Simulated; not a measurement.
# Zr2Ta2N2, Hartree-Fock: a self-consistent calculation at fixed positions

Program: an electronic-structure code (development build), plane waves with its own PAW datasets. The cell is a known structure type with other elements put in, at an estimated volume. It was generated, and needn't be a real material.

## Input

Lengths are in Å, energies in eV and positions fractional. Keys for the starting density, mixing and convergence are left out.

```yaml
crystal:
  lattice:
    - [3.174244, 0.0, 0.0]
    - [0.0, 3.174244, 0.0]
    - [0.0, 0.0, 8.036062]
  atoms:
    - { symbol: Zr, position: [0.0, 0.5, 0.9] }
    - { symbol: Zr, position: [0.5, 0.0, 0.1] }
    - { symbol: Ta, position: [0.0, 0.5, 0.335] }
    - { symbol: Ta, position: [0.5, 0.0, 0.665] }
    - { symbol: "N", position: [0.0, 0.5, 0.617] }
    - { symbol: "N", position: [0.5, 0.0, 0.383] }
kpoints:
  mp_grid: { grid: [3, 3, 1], shift: [0, 0, 0] }
magnetization:
  spin_polarized: false
scf:
  occupations: { method: fermi_dirac }
hamiltonian:
  pseudopotentials: { kind: paw }
  xc: hf
total_charge: -1
basis:
  ecutwfc: 420
```

## Result

The hybrid ran on the mesh above. Its free energy and density were then corrected to a 6×6×3 mesh, by adding the change that a PBE run showed between the two meshes.

- Free energy: -28618.0267 eV per cell, -4769.6711 eV per atom (its zero depends on the PAW datasets)
- Valence electrons: 61
- k-points at the start of the run: 3
- Spin: not polarised

Electrons near each atom are the smooth valence density's integral over a sphere (radii in Å: Zr 1.40, Ta 1.40, N 1.02). The spheres may overlap, only waves up to 11 Å⁻¹ are summed, and the values aren't ionic charges.

| Atom | Electrons |
|---|---|
| Zr 1 | 10.65 |
| Zr 2 | 10.65 |
| Ta 3 | 11.32 |
| Ta 4 | 11.32 |
| N 5 | 5.17 |
| N 6 | 5.17 |

Long-wave Fourier components of the smooth valence density, as its integral over the cell times exp(-iG·r), in electrons:

| h k l | d, Å | Re | Im |
|---|---|---|---|
| 0 0 1 | 8.036 | -1.36 | 0.00 |
| 0 0 2 | 4.018 | -2.65 | 0.00 |
| 0 1 1 | 2.952 | 0.00 | -0.33 |
| 0 1 -1 | 2.952 | 0.00 | 0.33 |
| 1 0 1 | 2.952 | 0.00 | 0.33 |
| 1 0 -1 | 2.952 | 0.00 | -0.33 |
| 0 0 3 | 2.679 | 11.0 | 0.00 |
| 0 1 2 | 2.491 | 0.00 | -11.6 |
| 0 1 -2 | 2.491 | 0.00 | 11.6 |
| 1 0 2 | 2.491 | 0.00 | 11.6 |
| 1 0 -2 | 2.491 | 0.00 | -11.6 |
| 1 1 0 | 2.244 | -21.3 | 0.00 |
| 1 -1 0 | 2.244 | -21.3 | 0.00 |
| 1 1 1 | 2.162 | 1.98 | 0.00 |

This state isn't known to be the ground state.
